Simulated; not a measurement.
# Br2B2N2H10, BLYP: a self-consistent calculation at fixed positions

Program: an electronic-structure code (development build), plane waves with its own PAW datasets. The cell is a known structure type with other elements put in, then strained and with its atoms displaced. It was generated, and needn't be a real material.

## Input

Lengths are in Å, energies in eV and positions fractional. Keys for the starting density, mixing and convergence are left out.

```yaml
crystal:
  lattice:
    - [3.458139, 3.13033, 0.057135]
    - [3.249332, -2.89403, 0.098413]
    - [-0.192411, 0.057784, -8.542433]
  atoms:
    - { symbol: Br, position: [0.651695, 0.347759, 0.155563] }
    - { symbol: Br, position: [0.349408, 0.657284, 0.654676] }
    - { symbol: B, position: [0.856842, 0.145901, 0.976712] }
    - { symbol: B, position: [0.145424, 0.856223, 0.474826] }
    - { symbol: "N", position: [0.100644, 0.894221, 0.048467] }
    - { symbol: "N", position: [0.902366, 0.104235, 0.543618] }
    - { symbol: H, position: [0.971587, 0.31885, 0.907746] }
    - { symbol: H, position: [0.029904, 0.690087, 0.408107] }
    - { symbol: H, position: [0.679265, 0.030461, 0.905545] }
    - { symbol: H, position: [0.319322, 0.97622, 0.406748] }
    - { symbol: H, position: [0.211369, 0.789975, 0.952407] }
    - { symbol: H, position: [0.785336, 0.214454, 0.454109] }
    - { symbol: H, position: [0.011562, 0.743376, 0.117889] }
    - { symbol: H, position: [0.984924, 0.252519, 0.618793] }
    - { symbol: H, position: [0.256065, 0.98828, 0.114194] }
    - { symbol: H, position: [0.741251, 0.019628, 0.616144] }
kpoints:
  mp_grid: { grid: [4, 4, 2], shift: [0.0, 0.5, 0.5] }
magnetization:
  spin_polarized: false
scf:
  occupations: { method: fermi_dirac }
  lower_state_search: "off"
hamiltonian:
  pseudopotentials: { kind: paw }
  xc: blyp
basis:
  ecutwfc: 420
```

## Result

- Free energy: -6837.4645 eV per cell, -427.3415 eV per atom (its zero depends on the PAW datasets)
- Energy extrapolated to zero smearing: -6837.4645 eV per cell
- Valence electrons: 40
- k-points at the start of the run: 16
- Spin: not polarised

Electrons near each atom are the smooth valence density's integral over a sphere (radii in Å: Br 1.40, B 1.15, N 1.02, H 0.66). The spheres may overlap, only waves up to 11 Å⁻¹ are summed, and the values aren't ionic charges.

| Atom | Electrons |
|---|---|
| Br 1 | 6.26 |
| Br 2 | 6.24 |
| B 3 | 3.69 |
| B 4 | 3.79 |
| N 5 | 5.56 |
| N 6 | 5.56 |
| H 7 | 0.85 |
| H 8 | 0.92 |
| H 9 | 0.84 |
| H 10 | 0.82 |
| H 11 | 0.91 |
| H 12 | 0.92 |
| H 13 | 0.93 |
| H 14 | 1.01 |
| H 15 | 0.96 |
| H 16 | 0.83 |

Long-wave Fourier components of the smooth valence density, as its integral over the cell times exp(-iG·r), in electrons:

| h k l | d, Å | Re | Im |
|---|---|---|---|
| 0 0 1 | 8.535 | -0.06 | -0.16 |
| 1 0 0 | 4.637 | 6.60 | -0.06 |
| 0 1 0 | 4.323 | 6.58 | 0.05 |
| 0 0 2 | 4.267 | 10.2 | -10.5 |
| 1 0 -1 | 4.109 | -2.41 | 1.78 |
| 1 0 1 | 4.041 | 2.31 | 1.49 |
| 0 1 -1 | 3.923 | 2.06 | -1.34 |
| 0 1 1 | 3.794 | -2.19 | -1.21 |
| 1 1 0 | 3.345 | 17.9 | -0.19 |
| 1 0 -2 | 3.171 | 8.67 | -0.83 |
| 1 1 -1 | 3.165 | -0.29 | 0.39 |
| 1 0 2 | 3.110 | 8.34 | 0.68 |
| 0 1 -2 | 3.102 | 8.10 | -0.77 |
| 1 1 1 | 3.066 | 0.11 | 0.15 |

This state isn't known to be the ground state.
